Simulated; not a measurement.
# B4Be8O12F4, r2SCAN: a self-consistent calculation at fixed positions

Program: an electronic-structure code (development build), plane waves with its own PAW datasets. The cell is a slab in vacuum. It was generated, and needn't be a real material.

## Input

Lengths are in Å, energies in eV and positions fractional. Keys for the starting density, mixing and convergence are left out.

```yaml
crystal:
  lattice:
    - [4.411052, 0.0, 0.0]
    - [-2.173279, 3.772456, 0.0]
    - [0.0, 0.0, 31.56276817]
  atoms:
    - { symbol: B, position: [0.537189, 0.466058, 0.41447268] }
    - { symbol: B, position: [0.224163, 0.816325, 0.66767361] }
    - { symbol: B, position: [0.212276, 0.806186, 0.28364326] }
    - { symbol: B, position: [0.906742, 0.153907, 0.53990891] }
    - { symbol: Be, position: [0.220523, 0.801993, 0.42718682] }
    - { symbol: Be, position: [0.909852, 0.18159, 0.68363058] }
    - { symbol: Be, position: [0.854048, 0.139472, 0.39886427] }
    - { symbol: Be, position: [0.569241, 0.496401, 0.6516276] }
    - { symbol: Be, position: [0.539474, 0.464549, 0.26930464] }
    - { symbol: Be, position: [0.21814, 0.816614, 0.5233278] }
    - { symbol: Be, position: [0.855116, 0.1326, 0.2996294] }
    - { symbol: Be, position: [0.564976, 0.489604, 0.55555341] }
    - { symbol: O, position: [0.854278, 0.480453, 0.4133641] }
    - { symbol: O, position: [0.554678, 0.835931, 0.66729743] }
    - { symbol: O, position: [0.557238, 0.792353, 0.41236991] }
    - { symbol: O, position: [0.224584, 0.135522, 0.66838913] }
    - { symbol: O, position: [0.23876, 0.164467, 0.41511603] }
    - { symbol: O, position: [0.92439, 0.511716, 0.66753926] }
    - { symbol: O, position: [0.88829, 0.808458, 0.28296921] }
    - { symbol: O, position: [0.580307, 0.134486, 0.54013308] }
    - { symbol: O, position: [0.200568, 0.492882, 0.2851641] }
    - { symbol: O, position: [0.880372, 0.840499, 0.54130462] }
    - { symbol: O, position: [0.499126, 0.116446, 0.28557406] }
    - { symbol: O, position: [0.199998, 0.462103, 0.53874659] }
    - { symbol: F, position: [0.225643, 0.819565, 0.47784144] }
    - { symbol: F, position: [0.905138, 0.170212, 0.73069536] }
    - { symbol: F, position: [0.892804, 0.158262, 0.34922226] }
    - { symbol: F, position: [0.572883, 0.499934, 0.60456896] }
kpoints:
  mp_grid: { grid: [5, 5, 1], shift: [0.0, 0.5, 0.0] }
magnetization:
  spin_polarized: false
scf:
  occupations: { method: cold, width: 0.0116 }
  lower_state_search: "off"
hamiltonian:
  pseudopotentials: { kind: paw }
  xc: r2scan
efield:
  axis: 3
  dipole_correction: true
  amplitude: -0.232
basis:
  ecutwfc: 500
```

## Result

- Free energy: -11470.2033 eV per cell, -409.6501 eV per atom (its zero depends on the PAW datasets)
- Energy extrapolated to zero smearing: -11470.2030 eV per cell
- Valence electrons: 128
- k-points at the start of the run: 13
- Spin: not polarised

Electrons near each atom are the smooth valence density's integral over a sphere (radii in Å: B 1.15, Be 1.31, O 0.95, F 0.96). The spheres may overlap, only waves up to 11 Å⁻¹ are summed, and the values aren't ionic charges.

| Atom | Electrons |
|---|---|
| B 1 | 5.60 |
| B 2 | 5.32 |
| B 3 | 5.52 |
| B 4 | 5.79 |
| Be 5 | 5.15 |
| Be 6 | 6.04 |
| Be 7 | 5.36 |
| Be 8 | 5.39 |
| Be 9 | 4.20 |
| Be 10 | 5.81 |
| Be 11 | 5.08 |
| Be 12 | 5.12 |
| O 13 | 6.09 |
| O 14 | 6.00 |
| O 15 | 6.11 |
| O 16 | 6.02 |
| O 17 | 6.08 |
| O 18 | 6.13 |
| O 19 | 6.02 |
| O 20 | 6.03 |
| O 21 | 6.06 |
| O 22 | 6.13 |
| O 23 | 6.13 |
| O 24 | 6.10 |
| F 25 | 6.89 |
| F 26 | 6.69 |
| F 27 | 6.85 |
| F 28 | 6.89 |

Long-wave Fourier components of the smooth valence density, as the integral over the cell of the density times exp(-iG·r), in electrons:

| h k l | d, Å | Re | Im |
|---|---|---|---|
| 0 0 1 | 31.563 | -80.3 | -4.63 |
| 0 0 2 | 15.781 | -2.37 | -0.80 |
| 0 0 3 | 10.521 | 27.4 | 5.88 |
| 0 0 4 | 7.891 | 3.70 | 1.59 |
| 0 0 5 | 6.313 | -20.0 | -9.95 |
| 0 0 6 | 5.261 | -3.74 | -2.45 |
| 0 0 7 | 4.509 | 25.4 | 31.5 |
| 0 0 8 | 3.945 | -16.2 | -45.5 |
| 1 0 0 | 3.822 | 5.89 | 2.40 |
| 1 0 1 | 3.794 | -3.39 | -0.26 |
| 1 0 -1 | 3.794 | 3.37 | 1.01 |
| 1 -1 0 | 3.794 | -2.04 | 5.64 |
| 0 1 0 | 3.772 | 4.40 | -3.14 |
| 1 -1 1 | 3.767 | -0.91 | 2.96 |

This state isn't known to be the ground state.
